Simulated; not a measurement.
# GeCl4, r2SCAN: a self-consistent calculation at fixed positions

Program: an electronic-structure code (development build), plane waves with its own PAW datasets. The system is an isolated atom, molecule or cluster in a periodic box.

## Input

Lengths are in Å, energies in eV and positions fractional. Keys for the starting density, mixing and convergence are left out.

```yaml
crystal:
  lattice:
    - [12.320442, 0.0, 0.0]
    - [0.0, 12.440779, 0.0]
    - [0.0, 0.0, 12.142726]
  atoms:
    - { symbol: Ge, position: [0.5273475, 0.510534456, 0.450307849] }
    - { symbol: Cl, position: [0.530232007, 0.487705567, 0.636435928] }
    - { symbol: Cl, position: [0.64168015, 0.645146117, 0.397864192] }
    - { symbol: Cl, position: [0.35831985, 0.539136559, 0.385271599] }
    - { symbol: Cl, position: [0.593502834, 0.354853883, 0.363564072] }
kpoints:
  mp_grid: { grid: [1, 1, 1], shift: [0.0, 0.0, 0.0] }
magnetization:
  spin_polarized: false
scf:
  occupations: { method: fermi_dirac }
  lower_state_search: "off"
hamiltonian:
  pseudopotentials: { kind: paw }
  xc: r2scan
basis:
  ecutwfc: 500
```

## Result

- Free energy: -8641.3709 eV per cell, -1728.2742 eV per atom (its zero depends on the PAW datasets)
- Energy extrapolated to zero smearing: -8641.3709 eV per cell
- Valence electrons: 42
- k-points at the start of the run: 1
- Spin: not polarised

Electrons near each atom are the smooth valence density's integral over a sphere (radii in Å: Ge 1.40, Cl 1.28). The spheres may overlap, only waves up to 11 Å⁻¹ are summed, and the values aren't ionic charges.

| Atom | Electrons |
|---|---|
| Ge 1 | 12.82 |
| Cl 2 | 6.12 |
| Cl 3 | 6.13 |
| Cl 4 | 6.14 |
| Cl 5 | 6.11 |

Long-wave Fourier components of the smooth valence density, as its integral over the cell times exp(-iG·r), in electrons:

| h k l | d, Å | Re | Im |
|---|---|---|---|
| 0 1 0 | 12.441 | -34.9 | 1.97 |
| 1 0 0 | 12.320 | -33.9 | 7.32 |
| 0 0 1 | 12.143 | -32.0 | -12.6 |
| 1 1 0 | 8.754 | 28.9 | -4.17 |
| 1 -1 0 | 8.754 | 28.8 | -3.57 |
| 0 1 1 | 8.690 | 27.8 | 6.24 |
| 0 1 -1 | 8.690 | 26.2 | -11.0 |
| 1 0 1 | 8.648 | 28.3 | 2.83 |
| 1 0 -1 | 8.648 | 24.0 | -13.9 |
| 1 1 1 | 7.101 | -22.2 | -1.98 |
| 1 1 -1 | 7.101 | -22.0 | 10.0 |
| 1 -1 1 | 7.101 | -23.1 | -3.05 |
| 1 -1 -1 | 7.101 | -22.9 | 7.22 |
| 0 2 0 | 6.220 | 20.3 | -3.47 |

This state isn't known to be the ground state.
